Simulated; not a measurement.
# MgGe11O24, LDA: a self-consistent calculation at fixed positions

Program: an electronic-structure code (development build), plane waves with its own PAW datasets. The cell is a crystal's, with a point defect. It was generated, and needn't be a real material.

## Input

Lengths are in Å, energies in eV and positions fractional. Keys for the starting density, mixing and convergence are left out.

```yaml
crystal:
  lattice:
    - [4.37296289, 4.37296289, 0.0]
    - [-4.37296289, 4.37296289, 0.0]
    - [0.0, 0.0, 8.65846651]
  atoms:
    - { symbol: Mg, position: [0.0, 0.0, 0.0] }
    - { symbol: Ge, position: [0.0, 0.0, 0.333333333] }
    - { symbol: Ge, position: [0.0, 0.0, 0.666666667] }
    - { symbol: Ge, position: [0.5, 0.5, 0.0] }
    - { symbol: Ge, position: [0.5, 0.5, 0.333333333] }
    - { symbol: Ge, position: [0.5, 0.5, 0.666666667] }
    - { symbol: Ge, position: [0.5, 0.0, 0.166666667] }
    - { symbol: Ge, position: [0.5, 0.0, 0.5] }
    - { symbol: Ge, position: [0.5, 0.0, 0.833333333] }
    - { symbol: Ge, position: [0.0, 0.5, 0.166666667] }
    - { symbol: Ge, position: [0.0, 0.5, 0.5] }
    - { symbol: Ge, position: [0.0, 0.5, 0.833333333] }
    - { symbol: O, position: [0.304, 0.0, 0.0], spin: 0.3333 }
    - { symbol: O, position: [0.304, 0.0, 0.333333333] }
    - { symbol: O, position: [0.304, 0.0, 0.666666667] }
    - { symbol: O, position: [0.804, 0.5, 0.0] }
    - { symbol: O, position: [0.804, 0.5, 0.333333333] }
    - { symbol: O, position: [0.804, 0.5, 0.666666667] }
    - { symbol: O, position: [0.696, 0.0, 0.0], spin: 0.3333 }
    - { symbol: O, position: [0.696, 0.0, 0.333333333] }
    - { symbol: O, position: [0.696, 0.0, 0.666666667] }
    - { symbol: O, position: [0.196, 0.5, 0.0] }
    - { symbol: O, position: [0.196, 0.5, 0.333333333] }
    - { symbol: O, position: [0.196, 0.5, 0.666666667] }
    - { symbol: O, position: [0.5, 0.696, 0.166666667] }
    - { symbol: O, position: [0.5, 0.696, 0.5] }
    - { symbol: O, position: [0.5, 0.696, 0.833333333] }
    - { symbol: O, position: [0.0, 0.196, 0.166666667], spin: 0.3333 }
    - { symbol: O, position: [0.0, 0.196, 0.5] }
    - { symbol: O, position: [0.0, 0.196, 0.833333333], spin: 0.3333 }
    - { symbol: O, position: [0.5, 0.304, 0.166666667] }
    - { symbol: O, position: [0.5, 0.304, 0.5] }
    - { symbol: O, position: [0.5, 0.304, 0.833333333] }
    - { symbol: O, position: [0.0, 0.804, 0.166666667], spin: 0.3333 }
    - { symbol: O, position: [0.0, 0.804, 0.5] }
    - { symbol: O, position: [0.0, 0.804, 0.833333333], spin: 0.3333 }
kpoints:
  mp_grid: { grid: [3, 3, 2], shift: [0.0, 0.0, 0.5] }
magnetization:
  spin_polarized: true
scf:
  occupations: { method: gaussian, width: 0.011 }
hamiltonian:
  pseudopotentials: { kind: paw }
  xc: lda
basis:
  ecutwfc: 420
```

## Result

- Free energy: -61601.2760 eV per cell, -1711.1466 eV per atom (its zero depends on the PAW datasets)
- Energy extrapolated to zero smearing: -61601.2755 eV per cell
- Valence electrons: 308
- k-points at the start of the run: 4
- Spin: collinear

Electrons near each atom are the smooth valence density's integral over a sphere (radii in Å: Mg 1.40, Ge 1.40, O 0.95). The spheres may overlap, only waves up to 11 Å⁻¹ are summed, and the values aren't ionic charges. The spin moments are the program's own, from other spheres that don't overlap.

| Atom | Electrons | Spin moment, μB |
|---|---|---|
| Mg 1 | 11.30 | 0.00 |
| Ge 2 | 14.59 | 0.00 |
| Ge 3 | 14.59 | 0.00 |
| Ge 4 | 14.57 | 0.00 |
| Ge 5 | 14.58 | 0.00 |
| Ge 6 | 14.58 | 0.00 |
| Ge 7 | 14.59 | 0.00 |
| Ge 8 | 14.58 | 0.00 |
| Ge 9 | 14.59 | 0.00 |
| Ge 10 | 14.59 | 0.00 |
| Ge 11 | 14.57 | 0.00 |
| Ge 12 | 14.59 | 0.00 |
| O 13 | 5.73 | 0.13 |
| O 14 | 5.80 | 0.01 |
| O 15 | 5.80 | 0.01 |
| O 16 | 5.79 | 0.01 |
| O 17 | 5.80 | 0.01 |
| O 18 | 5.80 | 0.01 |
| O 19 | 5.73 | 0.13 |
| O 20 | 5.80 | 0.01 |
| O 21 | 5.80 | 0.01 |
| O 22 | 5.79 | 0.01 |
| O 23 | 5.80 | 0.01 |
| O 24 | 5.80 | 0.01 |
| O 25 | 5.80 | 0.01 |
| O 26 | 5.80 | 0.00 |
| O 27 | 5.80 | 0.01 |
| O 28 | 5.74 | 0.10 |
| O 29 | 5.80 | 0.00 |
| O 30 | 5.74 | 0.10 |
| O 31 | 5.80 | 0.01 |
| O 32 | 5.80 | 0.00 |
| O 33 | 5.80 | 0.01 |
| O 34 | 5.74 | 0.10 |
| O 35 | 5.80 | 0.00 |
| O 36 | 5.74 | 0.10 |

Long-wave Fourier components of the smooth valence density, as its integral over the cell times exp(-iG·r), in electrons:

| h k l | d, Å | Re | Im |
|---|---|---|---|
| 0 0 1 | 8.659 | -3.59 | 0.00 |
| 0 1 0 | 6.184 | -3.31 | 0.00 |
| 1 0 0 | 6.184 | -3.24 | 0.00 |
| 0 1 1 | 5.032 | -3.07 | 0.00 |
| 0 1 -1 | 5.032 | -3.07 | 0.00 |
| 1 0 1 | 5.032 | -3.11 | 0.00 |
| 1 0 -1 | 5.032 | -3.11 | 0.00 |
| 1 1 0 | 4.373 | -2.94 | 0.00 |
| 1 -1 0 | 4.373 | -2.94 | 0.00 |
| 0 0 2 | 4.329 | -2.94 | 0.00 |
| 1 1 1 | 3.903 | -2.78 | 0.00 |
| 1 1 -1 | 3.903 | -2.78 | 0.00 |
| 1 -1 1 | 3.903 | -2.78 | 0.00 |
| 1 -1 -1 | 3.903 | -2.78 | 0.00 |

This state isn't known to be the ground state.
